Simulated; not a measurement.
# As2Li2Be2Ru4Sb4, a composed functional: a self-consistent calculation at fixed positions

Program: an electronic-structure code (development build), plane waves with its own PAW datasets. The cell is a stack of two films. It was generated, and needn't be a real material.

## Input

Lengths are in Å, energies in eV and positions fractional. Keys for the starting density, mixing and convergence are left out.

```yaml
crystal:
  lattice:
    - [6.308389, -0.110349, -0.083596]
    - [0.064244, -3.495255, 0.06968]
    - [-0.134912, -0.193156, 10.310984]
  atoms:
    - { symbol: As, position: [0.340883, 0.062582, 0.104112] }
    - { symbol: As, position: [0.772214, 0.534242, 0.259772] }
    - { symbol: Li, position: [0.932635, 0.059802, 0.071097] }
    - { symbol: Li, position: [0.205377, 0.490801, 0.252196] }
    - { symbol: Be, position: [0.548079, 0.578338, 0.078715] }
    - { symbol: Be, position: [0.549981, 0.061126, 0.261604] }
    - { symbol: Ru, position: [0.025546, 0.075495, 0.590657] }
    - { symbol: Ru, position: [0.491917, 0.598293, 0.869899] }
    - { symbol: Ru, position: [0.080472, 0.08562, 0.876688] }
    - { symbol: Ru, position: [0.624404, 0.559301, 0.60745] }
    - { symbol: Sb, position: [0.390769, 0.081411, 0.724208] }
    - { symbol: Sb, position: [0.905648, 0.563965, 0.775317] }
    - { symbol: Sb, position: [0.740724, 0.016964, 0.41334] }
    - { symbol: Sb, position: [0.206966, 0.487671, 0.48419] }
kpoints:
  mp_grid: { grid: [3, 5, 2], shift: [0.0, 0.5, 0.0] }
magnetization:
  spin_polarized: false
scf:
  occupations: { method: methfessel_paxton, width: 0.013 }
  lower_state_search: "off"
hamiltonian:
  pseudopotentials: { kind: paw }
  xc: { exchange: r2scan, correlation: pbe }
basis:
  ecutwfc: 500
```

## Result

- Free energy: -59871.6224 eV per cell, -4276.5445 eV per atom (its zero depends on the PAW datasets)
- Energy extrapolated to zero smearing: -59871.6223 eV per cell
- Valence electrons: 164
- k-points at the start of the run: 16
- Spin: not polarised

Electrons near each atom are the smooth valence density's integral over a sphere (radii in Å: As 1.40, Li 1.40, Be 1.31, Ru 1.40, Sb 1.40). The spheres may overlap, only waves up to 11 Å⁻¹ are summed, and the values aren't ionic charges.

| Atom | Electrons |
|---|---|
| As 1 | 14.47 |
| As 2 | 14.74 |
| Li 3 | 2.91 |
| Li 4 | 3.09 |
| Be 5 | 2.35 |
| Be 6 | 2.90 |
| Ru 7 | 15.87 |
| Ru 8 | 15.50 |
| Ru 9 | 15.72 |
| Ru 10 | 15.45 |
| Sb 11 | 13.78 |
| Sb 12 | 13.85 |
| Sb 13 | 13.76 |
| Sb 14 | 13.64 |

Long-wave Fourier components of the smooth valence density, as its integral over the cell times exp(-iG·r), in electrons:

| h k l | d, Å | Re | Im |
|---|---|---|---|
| 0 0 1 | 10.302 | -15.2 | 29.1 |
| 1 0 0 | 6.303 | 0.32 | 1.02 |
| 1 0 -1 | 5.444 | -20.1 | -18.6 |
| 1 0 1 | 5.312 | 2.39 | -12.1 |
| 0 0 2 | 5.151 | -8.46 | 1.13 |
| 1 0 -2 | 4.043 | 12.7 | -22.4 |
| 1 0 2 | 3.936 | -4.89 | -7.96 |
| 0 1 0 | 3.492 | -1.23 | -5.79 |
| 0 0 3 | 3.434 | -19.9 | 5.86 |
| 0 1 1 | 3.347 | 7.61 | 0.45 |
| 0 1 -1 | 3.268 | 9.31 | 0.80 |
| 2 0 0 | 3.152 | -0.06 | 2.76 |
| 1 1 0 | 3.103 | -5.92 | -28.6 |
| 1 0 -3 | 3.051 | 3.94 | 7.43 |

This state isn't known to be the ground state.
